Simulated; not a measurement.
# Te3Au4Na4, PBE: a self-consistent calculation at fixed positions

Program: an electronic-structure code (development build), plane waves with its own PAW datasets. The cell is a crystal's, with a point defect. It was generated, and needn't be a real material.

## Input

Lengths are in Å, energies in eV and positions fractional. Keys for the starting density, mixing and convergence are left out.

```yaml
crystal:
  lattice:
    - [6.694169, 3.696091, -0.013106]
    - [-2.328379, 3.864081, -0.063068]
    - [4.557675, -0.192474, 8.254778]
  atoms:
    - { symbol: Te, position: [0.285731, 0.380542, 0.775452] }
    - { symbol: Te, position: [0.797328, 0.865235, 0.744356] }
    - { symbol: Te, position: [0.71894, 0.599286, 0.235615] }
    - { symbol: Au, position: [0.056179, 0.633135, 0.247387] }
    - { symbol: Au, position: [0.557769, 0.107393, 0.252477] }
    - { symbol: Au, position: [0.456827, 0.930412, 0.750815] }
    - { symbol: Au, position: [0.948642, 0.385517, 0.754326] }
    - { symbol: Na, position: [0.992269, 0.011652, 0.001653] }
    - { symbol: Na, position: [0.50482, 0.5135, 0.993168] }
    - { symbol: Na, position: [0.251664, 0.728816, 0.494397] }
    - { symbol: Na, position: [0.740271, 0.209566, 0.498637] }
kpoints:
  mp_grid: { grid: [3, 4, 3], shift: [0.5, 0.0, 0.0] }
magnetization:
  spin_polarized: false
scf:
  occupations: { method: fermi_dirac }
  lower_state_search: "off"
hamiltonian:
  pseudopotentials: { kind: paw }
  xc: pbe
basis:
  ecutwfc: 420
```

## Result

- Free energy: -79485.7340 eV per cell, -7225.9758 eV per atom (its zero depends on the PAW datasets)
- Energy extrapolated to zero smearing: -79485.7044 eV per cell
- Valence electrons: 160
- k-points at the start of the run: 19
- Spin: not polarised

Electrons near each atom are the smooth valence density's integral over a sphere (radii in Å: Te 1.40, Au 1.40, Na 1.40). The spheres may overlap, only waves up to 11 Å⁻¹ are summed, and the values aren't ionic charges.

| Atom | Electrons |
|---|---|
| Te 1 | 14.38 |
| Te 2 | 14.35 |
| Te 3 | 14.33 |
| Au 4 | 17.80 |
| Au 5 | 17.95 |
| Au 6 | 18.11 |
| Au 7 | 18.03 |
| Na 8 | 8.26 |
| Na 9 | 8.26 |
| Na 10 | 8.21 |
| Na 11 | 8.24 |

Long-wave Fourier components of the smooth valence density, as its integral over the cell times exp(-iG·r), in electrons:

| h k l | d, Å | Re | Im |
|---|---|---|---|
| 0 0 1 | 8.227 | 3.74 | 14.3 |
| 1 0 0 | 6.942 | -2.52 | 15.3 |
| 1 0 1 | 6.919 | 13.6 | 2.16 |
| 1 0 -1 | 4.465 | -10.6 | -3.21 |
| 1 0 2 | 4.447 | 7.52 | -14.1 |
| 0 1 -1 | 4.378 | -15.8 | -10.4 |
| 0 1 0 | 4.316 | -5.84 | 6.42 |
| 0 0 2 | 4.114 | -63.0 | 2.80 |
| 1 -1 1 | 3.948 | -7.37 | 10.2 |
| 2 0 1 | 3.821 | -22.5 | -4.95 |
| 1 1 0 | 3.819 | -17.7 | 15.2 |
| 1 -1 2 | 3.591 | 21.0 | 3.41 |
| 0 1 -2 | 3.531 | 1.68 | -3.42 |
| 1 -1 0 | 3.528 | -23.3 | 3.76 |

This state isn't known to be the ground state.
